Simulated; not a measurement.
# O2RbSm, PBE: a self-consistent calculation at fixed positions

Program: an electronic-structure code (development build), plane waves with its own PAW datasets. The cell matches entry 1534330 of the Crystallography Open Database, at 1.042 times its volume per atom.

## Input

Lengths are in Å, energies in eV and positions fractional. Keys for the starting density, mixing and convergence are left out.

```yaml
crystal:
  lattice:
    - [1.82235, 3.156401, 0.0]
    - [-1.82235, 3.156401, 0.0]
    - [0.0, -2.104264, 6.60676]
  atoms:
    - { symbol: O, position: [0.22, 0.22, 0.66] }
    - { symbol: O, position: [0.78, 0.78, 0.34] }
    - { symbol: Rb, position: [0.0, 0.0, 0.0] }
    - { symbol: Sm, position: [0.5, 0.5, 0.5] }
kpoints:
  mp_grid: { grid: [6, 6, 3], shift: [0.0, 0.0, 0.0] }
magnetization:
  spin_polarized: false
scf:
  occupations: { method: fermi_dirac }
  lower_state_search: "off"
hamiltonian:
  pseudopotentials: { kind: paw }
  xc: pbe
basis:
  ecutwfc: 420
```

## Result

- Free energy: -12647.3024 eV per cell, -3161.8256 eV per atom (its zero depends on the PAW datasets)
- Energy extrapolated to zero smearing: -12646.9445 eV per cell
- Valence electrons: 37
- k-points at the start of the run: 34
- Spin: not polarised

Electrons near each atom are the smooth valence density's integral over a sphere (radii in Å: O 0.95, Rb 1.40, Sm 1.40). The spheres may overlap, only waves up to 11 Å⁻¹ are summed, and the values aren't ionic charges.

| Atom | Electrons |
|---|---|
| O 1 | 5.62 |
| O 2 | 5.62 |
| Rb 3 | 7.48 |
| Sm 4 | 13.81 |

Long-wave Fourier components of the smooth valence density, as the integral over the cell of the density times exp(-iG·r), in electrons:

| h k l | d, Å | Re | Im |
|---|---|---|---|
| 0 0 1 | 6.607 | -12.6 | 0.00 |
| 0 0 2 | 3.303 | 9.92 | 0.00 |
| 0 1 0 | 3.117 | -2.82 | 0.00 |
| 1 1 -1 | 3.117 | -2.82 | 0.00 |
| 1 0 0 | 3.117 | -2.82 | 0.00 |
| 0 1 -1 | 3.007 | 4.35 | 0.00 |
| 1 1 0 | 3.007 | 4.35 | 0.00 |
| 1 0 -1 | 3.007 | 4.35 | 0.00 |
| 0 1 1 | 2.662 | 17.4 | 0.00 |
| 1 0 1 | 2.662 | 17.4 | 0.00 |
| 1 1 -2 | 2.662 | 17.4 | 0.00 |
| 0 1 -2 | 2.469 | 2.29 | 0.00 |
| 1 1 1 | 2.469 | 2.29 | 0.00 |
| 1 0 -2 | 2.469 | 2.29 | 0.00 |

This state isn't known to be the ground state. Spin polarisation was switched off, and a magnetic state may lie much lower.
